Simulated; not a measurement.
# Cr2F8Sr2, a composed functional: a self-consistent calculation at fixed positions

Program: an electronic-structure code (development build), plane waves with its own PAW datasets. The cell is strained, with displaced atoms. It was generated, and needn't be a real material.

## Input

Lengths are in Å, energies in eV and positions fractional. Keys for the starting density, mixing and convergence are left out.

```yaml
crystal:
  lattice:
    - [0.022041, 5.765433, -0.240134]
    - [5.772216, 0.022041, -0.007804]
    - [2.90464, 3.124855, -5.676478]
  atoms:
    - { symbol: Cr, position: [0.035568, 0.999528, 0.97761], spin: 3.0 }
    - { symbol: Cr, position: [0.495071, 0.498966, 0.024929], spin: 3.0 }
    - { symbol: F, position: [0.468971, 0.454262, 0.731717], spin: 0.0 }
    - { symbol: F, position: [0.537781, 0.203236, 0.254699], spin: 0.0 }
    - { symbol: F, position: [0.820884, 0.82063, 0.719731], spin: 0.0 }
    - { symbol: F, position: [0.203315, 0.55721, 0.229886], spin: 0.0 }
    - { symbol: F, position: [0.961548, 0.30359, 0.749613], spin: 0.0 }
    - { symbol: F, position: [0.052886, 0.036252, 0.255292], spin: 0.0 }
    - { symbol: F, position: [0.301593, 0.921604, 0.753008], spin: 0.0 }
    - { symbol: F, position: [0.676368, 0.709709, 0.261785], spin: 0.0 }
    - { symbol: Sr, position: [0.743196, 0.258369, 0.510191], spin: 0.0 }
    - { symbol: Sr, position: [0.222706, 0.733732, 0.534644], spin: 0.0 }
kpoints:
  mp_grid: { grid: [4, 4, 3], shift: [0.0, 0.0, 0.0] }
magnetization:
  spin_polarized: true
scf:
  occupations: { method: fermi_dirac }
hamiltonian:
  pseudopotentials: { kind: paw }
  xc:
    exchange: { pbe: { weight: 1.0, kappa: 0.867, mu: 0.164 } }
    correlation: { pbe: 1.0 }
basis:
  ecutwfc: 420
```

## Result

- Free energy: -20179.0589 eV per cell, -1681.5882 eV per atom (its zero depends on the PAW datasets)
- Energy extrapolated to zero smearing: -20178.9942 eV per cell
- Valence electrons: 104
- k-points at the start of the run: 26
- Spin: collinear
- Total spin moment of the cell: about 8.0 μB

Electrons near each atom are the smooth valence density's integral over a sphere (radii in Å: Cr 1.40, F 0.96, Sr 1.40). The spheres may overlap, only waves up to 11 Å⁻¹ are summed, and the values aren't ionic charges. The spin moments are the program's own, from other spheres that don't overlap.

| Atom | Electrons | Spin moment, μB |
|---|---|---|
| Cr 1 | 13.36 | 2.88 |
| Cr 2 | 13.59 | 2.76 |
| F 3 | 6.70 | 0.03 |
| F 4 | 6.71 | 0.02 |
| F 5 | 6.73 | 0.03 |
| F 6 | 6.77 | 0.03 |
| F 7 | 6.71 | 0.02 |
| F 8 | 6.69 | 0.03 |
| F 9 | 6.77 | 0.03 |
| F 10 | 6.70 | 0.04 |
| Sr 11 | 8.04 | 0.00 |
| Sr 12 | 8.13 | 0.00 |

Long-wave Fourier components of the smooth valence density, as its integral over the cell times exp(-iG·r), in electrons:

| h k l | d, Å | Re | Im |
|---|---|---|---|
| 0 0 1 | 5.538 | 6.95 | 1.76 |
| 1 0 1 | 5.286 | -0.03 | 0.10 |
| 0 1 1 | 5.123 | -0.58 | 2.10 |
| 0 1 0 | 5.114 | -0.43 | 1.81 |
| 1 0 0 | 4.938 | 0.06 | -3.81 |
| 1 1 1 | 4.089 | 19.1 | -0.92 |
| 1 -1 0 | 4.059 | 19.2 | -2.60 |
| 1 1 2 | 3.389 | 31.8 | -3.76 |
| 1 -1 1 | 3.367 | 27.4 | -3.14 |
| 1 0 2 | 3.231 | -0.20 | 4.09 |
| 1 1 0 | 3.198 | 31.5 | -0.05 |
| 1 -1 -1 | 3.188 | 25.8 | 2.04 |
| 0 1 2 | 3.113 | 1.61 | 6.45 |
| 0 1 -1 | 3.107 | 1.01 | -2.98 |

This state isn't known to be the ground state.
